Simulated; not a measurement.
# SnCs2I6, PBEsol: a self-consistent calculation at fixed positions

Program: an electronic-structure code (development build), plane waves with its own PAW datasets. The cell is a known structure type with other elements put in, at an estimated volume. It was generated, and needn't be a real material.

## Input

Lengths are in Å, energies in eV and positions fractional. Keys for the starting density, mixing and convergence are left out.

```yaml
crystal:
  lattice:
    - [0.0, 5.76972, 5.76972]
    - [5.76972, 0.0, 5.76972]
    - [5.76972, 5.76972, 0.0]
  atoms:
    - { symbol: Sn, position: [0.0, 0.0, 0.0] }
    - { symbol: Cs, position: [0.25, 0.25, 0.25] }
    - { symbol: Cs, position: [0.75, 0.75, 0.75] }
    - { symbol: I, position: [0.755, 0.245, 0.245] }
    - { symbol: I, position: [0.245, 0.755, 0.245] }
    - { symbol: I, position: [0.245, 0.755, 0.755] }
    - { symbol: I, position: [0.755, 0.245, 0.755] }
    - { symbol: I, position: [0.245, 0.245, 0.755] }
    - { symbol: I, position: [0.755, 0.755, 0.245] }
kpoints:
  mp_grid: { grid: [3, 3, 3], shift: [0.0, 0.0, 0.0] }
magnetization:
  spin_polarized: false
scf:
  occupations: { method: fermi_dirac }
  lower_state_search: "off"
hamiltonian:
  pseudopotentials: { kind: paw }
  xc: pbesol
basis:
  ecutwfc: 420
```

## Result

- Free energy: -61723.3063 eV per cell, -6858.1451 eV per atom (its zero depends on the PAW datasets)
- Energy extrapolated to zero smearing: -61723.2909 eV per cell
- Valence electrons: 134
- k-points at the start of the run: 4
- Spin: not polarised

Electrons near each atom are the smooth valence density's integral over a sphere (radii in Å: Sn 1.40, Cs 1.40, I 1.40). The spheres may overlap, only waves up to 11 Å⁻¹ are summed, and the values aren't ionic charges.

| Atom | Electrons |
|---|---|
| Sn 1 | 12.19 |
| Cs 2 | 6.68 |
| Cs 3 | 6.68 |
| I 4 | 15.10 |
| I 5 | 15.10 |
| I 6 | 15.10 |
| I 7 | 15.10 |
| I 8 | 15.10 |
| I 9 | 15.10 |

Long-wave Fourier components of the smooth valence density, as its integral over the cell times exp(-iG·r), in electrons:

| h k l | d, Å | Re | Im |
|---|---|---|---|
| 0 0 1 | 6.662 | 15.0 | 0.00 |
| 0 1 0 | 6.662 | 15.0 | 0.00 |
| 1 0 0 | 6.662 | 15.0 | 0.00 |
| 1 1 1 | 6.662 | 15.0 | 0.00 |
| 0 1 1 | 5.770 | 27.9 | 0.00 |
| 1 0 1 | 5.770 | 27.9 | 0.00 |
| 1 1 0 | 5.770 | 27.9 | 0.00 |
| 0 1 -1 | 4.080 | -5.70 | 0.00 |
| 1 0 -1 | 4.080 | -5.70 | 0.00 |
| 1 1 2 | 4.080 | -5.70 | 0.00 |
| 1 2 1 | 4.080 | -5.70 | 0.00 |
| 1 -1 0 | 4.080 | -5.70 | 0.00 |
| 2 1 1 | 4.080 | -5.70 | 0.00 |
| 0 1 2 | 3.479 | 8.33 | 0.00 |

This state isn't known to be the ground state.
